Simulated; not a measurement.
# AuB, HSE06: a self-consistent calculation at fixed positions

Program: an electronic-structure code (development build), plane waves with its own PAW datasets. The cell is a known structure type with other elements put in, then strained and with its atoms displaced. It was generated, and needn't be a real material.

## Input

Lengths are in Å, energies in eV and positions fractional. Keys for the starting density, mixing and convergence are left out.

```yaml
crystal:
  lattice:
    - [2.742975, -0.003614, 0.012834]
    - [-0.003614, 2.743171, 0.012796]
    - [0.012834, 0.012796, 2.766789]
  atoms:
    - { symbol: Au, position: [0.954225, 0.971956, 0.04651] }
    - { symbol: B, position: [0.504613, 0.54443, 0.514086] }
kpoints:
  mp_grid: { grid: [4, 4, 4], shift: [0, 0, 0] }
magnetization:
  spin_polarized: false
scf:
  occupations: { method: fermi_dirac }
hamiltonian:
  pseudopotentials: { kind: paw }
  xc: hse06
basis:
  ecutwfc: 420
```

## Result

The hybrid ran on the mesh above. Its free energy and density were then corrected to a 7×7×6 mesh, by adding the change that a PBE run showed between the two meshes.

- Free energy: -13304.8700 eV per cell, -6652.4350 eV per atom (its zero depends on the PAW datasets)
- Valence electrons: 22
- k-points at the start of the run: 36
- Spin: not polarised

Electrons near each atom are the smooth valence density's integral over a sphere (radii in Å: Au 1.40, B 1.15). The spheres may overlap, only waves up to 11 Å⁻¹ are summed, and the values aren't ionic charges.

| Atom | Electrons |
|---|---|
| Au 1 | 18.48 |
| B 2 | 2.86 |

Long-wave Fourier components of the smooth valence density, as its integral over the cell times exp(-iG·r), in electrons:

| h k l | d, Å | Re | Im |
|---|---|---|---|
| 0 0 1 | 2.767 | 9.22 | -3.03 |
| 0 1 0 | 2.743 | 9.49 | 2.22 |
| 1 0 0 | 2.743 | 9.16 | 3.09 |
| 0 1 1 | 1.957 | 7.08 | -0.91 |
| 1 0 1 | 1.957 | 7.16 | -0.07 |
| 1 -1 0 | 1.942 | 7.00 | 0.83 |
| 0 1 -1 | 1.939 | 6.27 | 2.96 |
| 1 0 -1 | 1.939 | 5.91 | 3.69 |
| 1 1 0 | 1.937 | 6.26 | 2.90 |
| 1 1 1 | 1.597 | 4.28 | 0.79 |
| 1 -1 1 | 1.590 | 4.22 | -0.80 |
| 1 -1 -1 | 1.590 | 3.94 | 1.69 |
| 1 1 -1 | 1.577 | 3.09 | 2.95 |
| 0 0 2 | 1.383 | 2.44 | -1.62 |

This state isn't known to be the ground state.
